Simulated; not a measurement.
# O8Ge4, r2SCAN: a self-consistent calculation at fixed positions

Program: an electronic-structure code (development build), plane waves with its own PAW datasets. The cell is strained, with displaced atoms. It was generated, and needn't be a real material.

## Input

Lengths are in Å, energies in eV and positions fractional. Keys for the starting density, mixing and convergence are left out.

```yaml
crystal:
  lattice:
    - [4.644958, 0.103221, 0.018055]
    - [0.09232, 4.137942, 0.055835]
    - [0.020061, 0.069364, 5.055963]
  atoms:
    - { symbol: O, position: [0.241936, 0.889726, 0.416855] }
    - { symbol: O, position: [0.26375, 0.599089, 0.917661] }
    - { symbol: O, position: [0.741594, 0.604694, 0.579097] }
    - { symbol: O, position: [0.756633, 0.897658, 0.079651] }
    - { symbol: O, position: [0.755337, 0.105921, 0.580826] }
    - { symbol: O, position: [0.73898, 0.390364, 0.079129] }
    - { symbol: O, position: [0.249396, 0.385725, 0.425216] }
    - { symbol: O, position: [0.233164, 0.093801, 0.920875] }
    - { symbol: Ge, position: [0.500574, 0.656654, 0.253464] }
    - { symbol: Ge, position: [0.995505, 0.838664, 0.740074] }
    - { symbol: Ge, position: [0.498562, 0.331847, 0.747875] }
    - { symbol: Ge, position: [0.007635, 0.158191, 0.253537] }
kpoints:
  mp_grid: { grid: [4, 4, 4], shift: [0.0, 0.0, 0.5] }
magnetization:
  spin_polarized: false
scf:
  occupations: { method: methfessel_paxton, width: 0.154 }
  lower_state_search: "off"
hamiltonian:
  pseudopotentials: { kind: paw }
  xc: r2scan
basis:
  ecutwfc: 500
```

## Result

- Free energy: -21748.9344 eV per cell, -1812.4112 eV per atom (its zero depends on the PAW datasets)
- Energy extrapolated to zero smearing: -21748.9346 eV per cell
- Valence electrons: 104
- k-points at the start of the run: 32
- Spin: not polarised

Electrons near each atom are the smooth valence density's integral over a sphere (radii in Å: O 0.95, Ge 1.40). The spheres may overlap, only waves up to 11 Å⁻¹ are summed, and the values aren't ionic charges.

| Atom | Electrons |
|---|---|
| O 1 | 6.08 |
| O 2 | 6.00 |
| O 3 | 6.00 |
| O 4 | 5.96 |
| O 5 | 6.08 |
| O 6 | 6.01 |
| O 7 | 6.00 |
| O 8 | 5.97 |
| Ge 9 | 15.12 |
| Ge 10 | 15.19 |
| Ge 11 | 15.21 |
| Ge 12 | 15.29 |

Long-wave Fourier components of the smooth valence density, as the integral over the cell of the density times exp(-iG·r), in electrons:

| h k l | d, Å | Re | Im |
|---|---|---|---|
| 0 0 1 | 5.054 | -1.39 | 0.12 |
| 1 0 0 | 4.641 | 0.13 | -0.23 |
| 0 1 0 | 4.134 | 0.60 | -0.46 |
| 1 0 1 | 3.431 | -1.25 | 0.00 |
| 1 0 -1 | 3.407 | -0.09 | 0.18 |
| 0 1 1 | 3.243 | 0.17 | -0.15 |
| 0 1 -1 | 3.158 | -0.10 | -0.44 |
| 1 1 0 | 3.157 | 21.7 | 0.06 |
| 1 -1 0 | 3.021 | 22.2 | -0.28 |
| 1 1 1 | 2.709 | -30.0 | -0.70 |
| 1 1 -1 | 2.648 | 30.2 | 0.09 |
| 1 -1 -1 | 2.611 | -28.9 | 0.88 |
| 1 -1 1 | 2.576 | 27.9 | -0.26 |
| 0 0 2 | 2.527 | -17.1 | -0.53 |

This state isn't known to be the ground state.
